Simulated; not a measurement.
# CaF2, PBE: a self-consistent calculation at fixed positions

Program: an electronic-structure code (development build), plane waves with its own PAW datasets. The system is an isolated atom, molecule or cluster in a periodic box.

## Input

Lengths are in Å, energies in eV and positions fractional. Keys for the starting density, mixing and convergence are left out.

```yaml
crystal:
  lattice:
    - [11.382216, 0.0, 0.0]
    - [0.0, 11.382216, 0.0]
    - [0.0, 0.0, 11.382216]
  atoms:
    - { symbol: Ca, position: [0.5, 0.5, 0.5] }
    - { symbol: F, position: [0.67214509, 0.5, 0.619422303] }
    - { symbol: F, position: [0.32785491, 0.5, 0.619422303] }
kpoints:
  mp_grid: { grid: [1, 1, 1], shift: [0.0, 0.0, 0.0] }
magnetization:
  spin_polarized: false
scf:
  occupations: { method: gaussian, width: 0.0441 }
  lower_state_search: "off"
hamiltonian:
  pseudopotentials: { kind: paw }
  xc: pbe
basis:
  ecutwfc: 420
```

## Result

- Free energy: -3434.4261 eV per cell, -1144.8087 eV per atom (its zero depends on the PAW datasets)
- Energy extrapolated to zero smearing: -3434.4261 eV per cell
- Valence electrons: 24
- k-points at the start of the run: 1
- Spin: not polarised

Electrons near each atom are the smooth valence density's integral over a sphere (radii in Å: Ca 1.40, F 0.96). The spheres may overlap, only waves up to 11 Å⁻¹ are summed, and the values aren't ionic charges.

| Atom | Electrons |
|---|---|
| Ca 1 | 8.25 |
| F 2 | 6.60 |
| F 3 | 6.60 |

Long-wave Fourier components of the smooth valence density, as its integral over the cell times exp(-iG·r), in electrons:

| h k l | d, Å | Re | Im |
|---|---|---|---|
| 0 0 1 | 11.382 | -19.4 | 10.3 |
| 0 1 0 | 11.382 | -23.4 | 0.00 |
| 1 0 0 | 11.382 | -15.4 | 0.00 |
| 0 1 1 | 8.048 | 18.8 | -9.99 |
| 0 1 -1 | 8.048 | 18.8 | 9.99 |
| 1 0 1 | 8.048 | 13.1 | -4.76 |
| 1 0 -1 | 8.048 | 13.1 | 4.76 |
| 1 1 0 | 8.048 | 15.0 | 0.00 |
| 1 -1 0 | 8.048 | 15.0 | 0.00 |
| 1 1 1 | 6.572 | -12.8 | 4.64 |
| 1 1 -1 | 6.572 | -12.8 | -4.64 |
| 1 -1 1 | 6.572 | -12.8 | 4.64 |
| 1 -1 -1 | 6.572 | -12.8 | -4.64 |
| 0 0 2 | 5.691 | 8.69 | -14.0 |

This state isn't known to be the ground state.
